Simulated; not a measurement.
# Tl6I6Fe2P2O7, r2SCAN: a self-consistent calculation at fixed positions

Program: an electronic-structure code (development build), plane waves with its own PAW datasets. The cell is a stack of two films. It was generated, and needn't be a real material.

## Input

Lengths are in Å, energies in eV and positions fractional. Keys for the starting density, mixing and convergence are left out.

```yaml
crystal:
  lattice:
    - [6.789011, -0.018067, 0.012252]
    - [0.526535, 4.784179, -0.010118]
    - [0.034028, -0.043278, 18.828167]
  atoms:
    - { symbol: Tl, position: [0.369709, 0.421791, 0.100046] }
    - { symbol: Tl, position: [0.59199, 0.43003, 0.354621] }
    - { symbol: Tl, position: [0.815554, 0.423047, 0.608285] }
    - { symbol: Tl, position: [0.986471, 0.924554, 0.155036] }
    - { symbol: Tl, position: [0.206365, 0.921818, 0.407528] }
    - { symbol: Tl, position: [0.435736, 0.924592, 0.664907] }
    - { symbol: I, position: [0.832548, 0.420323, 0.034333] }
    - { symbol: I, position: [0.0554, 0.424608, 0.289234] }
    - { symbol: I, position: [0.272901, 0.417773, 0.544095] }
    - { symbol: I, position: [0.527834, 0.917377, 0.22118] }
    - { symbol: I, position: [0.747926, 0.920952, 0.475535] }
    - { symbol: I, position: [0.975279, 0.923748, 0.730487] }
    - { symbol: Fe, position: [0.916435, 0.874888, 0.930273] }
    - { symbol: Fe, position: [0.399901, 0.831175, 0.88251] }
    - { symbol: P, position: [0.704366, 0.26189, 0.805272] }
    - { symbol: P, position: [0.130855, 0.440412, 0.805495] }
    - { symbol: O, position: [0.919406, 0.340437, 0.805518] }
    - { symbol: O, position: [0.293216, 0.127185, 0.80824] }
    - { symbol: O, position: [0.547603, 0.556749, 0.804612] }
    - { symbol: O, position: [0.700043, 0.074445, 0.86683] }
    - { symbol: O, position: [0.611298, 0.626036, 0.946398] }
    - { symbol: O, position: [0.171297, 0.076957, 0.947782] }
    - { symbol: O, position: [0.135703, 0.626555, 0.865126] }
kpoints:
  mp_grid: { grid: [3, 4, 1], shift: [0.5, 0.5, 0.0] }
magnetization:
  spin_polarized: false
scf:
  occupations: { method: cold, width: 0.0372 }
  lower_state_search: "off"
hamiltonian:
  pseudopotentials: { kind: paw }
  xc: r2scan
basis:
  ecutwfc: 500
```

## Result

- Free energy: -128382.7742 eV per cell, -5581.8597 eV per atom (its zero depends on the PAW datasets)
- Energy extrapolated to zero smearing: -128382.7758 eV per cell
- Valence electrons: 264
- k-points at the start of the run: 6
- Spin: not polarised

Electrons near each atom are the smooth valence density's integral over a sphere (radii in Å: Tl 1.40, I 1.40, Fe 1.40, P 1.39, O 0.95). The spheres may overlap, only waves up to 11 Å⁻¹ are summed, and the values aren't ionic charges.

| Atom | Electrons |
|---|---|
| Tl 1 | 11.11 |
| Tl 2 | 11.15 |
| Tl 3 | 11.15 |
| Tl 4 | 11.14 |
| Tl 5 | 11.15 |
| Tl 6 | 11.12 |
| I 7 | 15.01 |
| I 8 | 15.09 |
| I 9 | 15.09 |
| I 10 | 15.09 |
| I 11 | 15.09 |
| I 12 | 15.12 |
| Fe 13 | 15.07 |
| Fe 14 | 15.22 |
| P 15 | 7.97 |
| P 16 | 7.83 |
| O 17 | 6.18 |
| O 18 | 5.66 |
| O 19 | 5.69 |
| O 20 | 5.94 |
| O 21 | 5.45 |
| O 22 | 5.42 |
| O 23 | 6.00 |

Long-wave Fourier components of the smooth valence density, as its integral over the cell times exp(-iG·r), in electrons:

| h k l | d, Å | Re | Im |
|---|---|---|---|
| 0 0 1 | 18.828 | 18.0 | 22.3 |
| 0 0 2 | 9.414 | -4.34 | 28.5 |
| 1 0 0 | 6.750 | 11.3 | 5.30 |
| 1 0 1 | 6.362 | 8.03 | 12.8 |
| 1 0 -1 | 6.346 | 9.44 | 0.47 |
| 0 0 3 | 6.276 | -19.4 | 17.4 |
| 1 0 2 | 5.496 | 3.75 | 11.2 |
| 1 0 -2 | 5.475 | -2.36 | 11.2 |
| 0 1 0 | 4.785 | 10.9 | 13.9 |
| 0 0 4 | 4.707 | -8.56 | -0.72 |
| 0 1 -1 | 4.643 | 11.5 | -4.02 |
| 0 1 1 | 4.633 | -5.48 | 24.5 |
| 1 0 3 | 4.606 | 18.3 | 3.64 |
| 1 0 -3 | 4.587 | 8.21 | 21.8 |

This state isn't known to be the ground state.
